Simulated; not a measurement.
# S8Eu6, a composed functional: a self-consistent calculation at fixed positions

Program: an electronic-structure code (development build), plane waves with its own PAW datasets. The cell is strained, with displaced atoms. It was generated, and needn't be a real material.

## Input

Lengths are in Å, energies in eV and positions fractional. Keys for the starting density, mixing and convergence are left out.

```yaml
crystal:
  lattice:
    - [-3.99197, 4.199969, 4.260168]
    - [4.213092, -4.249278, 4.530597]
    - [4.322229, 4.579536, -4.309476]
  atoms:
    - { symbol: S, position: [0.154066, 0.153881, 0.1557] }
    - { symbol: S, position: [0.847503, 0.504623, 0.017676] }
    - { symbol: S, position: [0.482228, 0.990552, 0.341372] }
    - { symbol: S, position: [0.983985, 0.853771, 0.49476] }
    - { symbol: S, position: [0.38053, 0.50533, 0.012375] }
    - { symbol: S, position: [0.651032, 0.638051, 0.655559] }
    - { symbol: S, position: [0.986404, 0.345579, 0.498486] }
    - { symbol: S, position: [0.499302, 0.994428, 0.870389] }
    - { symbol: Eu, position: [0.260156, 0.616246, 0.381635] }
    - { symbol: Eu, position: [0.362646, 0.250467, 0.627879] }
    - { symbol: Eu, position: [0.753052, 0.872449, 0.129403] }
    - { symbol: Eu, position: [0.118833, 0.76058, 0.885387] }
    - { symbol: Eu, position: [0.639718, 0.379175, 0.254344] }
    - { symbol: Eu, position: [0.877183, 0.12291, 0.744996] }
kpoints:
  mp_grid: { grid: [3, 3, 3], shift: [0.5, 0.0, 0.0] }
magnetization:
  spin_polarized: false
scf:
  occupations: { method: fermi_dirac }
  lower_state_search: "off"
hamiltonian:
  pseudopotentials: { kind: paw }
  xc: { exchange: { rpbe: 0.52, b88: 0.48 }, correlation: pbe }
basis:
  ecutwfc: 420
```

## Result

- Free energy: -59947.0173 eV per cell, -4281.9298 eV per atom (its zero depends on the PAW datasets)
- Energy extrapolated to zero smearing: -59944.5341 eV per cell
- Valence electrons: 150
- k-points at the start of the run: 14
- Spin: not polarised

Electrons near each atom are the smooth valence density's integral over a sphere (radii in Å: S 1.32, Eu 1.40). The spheres may overlap, only waves up to 11 Å⁻¹ are summed, and the values aren't ionic charges.

| Atom | Electrons |
|---|---|
| S 1 | 5.33 |
| S 2 | 5.34 |
| S 3 | 5.32 |
| S 4 | 5.37 |
| S 5 | 5.36 |
| S 6 | 5.34 |
| S 7 | 5.35 |
| S 8 | 5.33 |
| Eu 9 | 14.64 |
| Eu 10 | 14.66 |
| Eu 11 | 14.68 |
| Eu 12 | 14.66 |
| Eu 13 | 14.69 |
| Eu 14 | 14.65 |

Long-wave Fourier components of the smooth valence density, as the integral over the cell of the density times exp(-iG·r), in electrons:

| h k l | d, Å | Re | Im |
|---|---|---|---|
| 0 0 1 | 6.351 | 0.00 | -2.14 |
| 0 1 0 | 6.275 | -0.12 | 0.29 |
| 0 1 -1 | 6.246 | 0.73 | 0.83 |
| 1 0 0 | 6.158 | 0.77 | 1.43 |
| 1 0 -1 | 5.959 | -2.11 | -0.15 |
| 1 -1 0 | 5.882 | 3.95 | -0.33 |
| 1 1 -1 | 4.391 | 0.73 | -0.08 |
| 1 -1 1 | 4.380 | -0.78 | -1.58 |
| 1 -1 -1 | 4.254 | -0.59 | -5.20 |
| 1 0 1 | 3.672 | 13.5 | 24.9 |
| 1 1 0 | 3.660 | 13.6 | 21.3 |
| 0 1 1 | 3.658 | 15.0 | 27.0 |
| 0 1 -2 | 3.641 | 13.1 | 25.3 |
| 0 2 -1 | 3.598 | -14.7 | 26.3 |

This state isn't known to be the ground state. Spin polarisation was switched off, and a magnetic state may lie much lower.
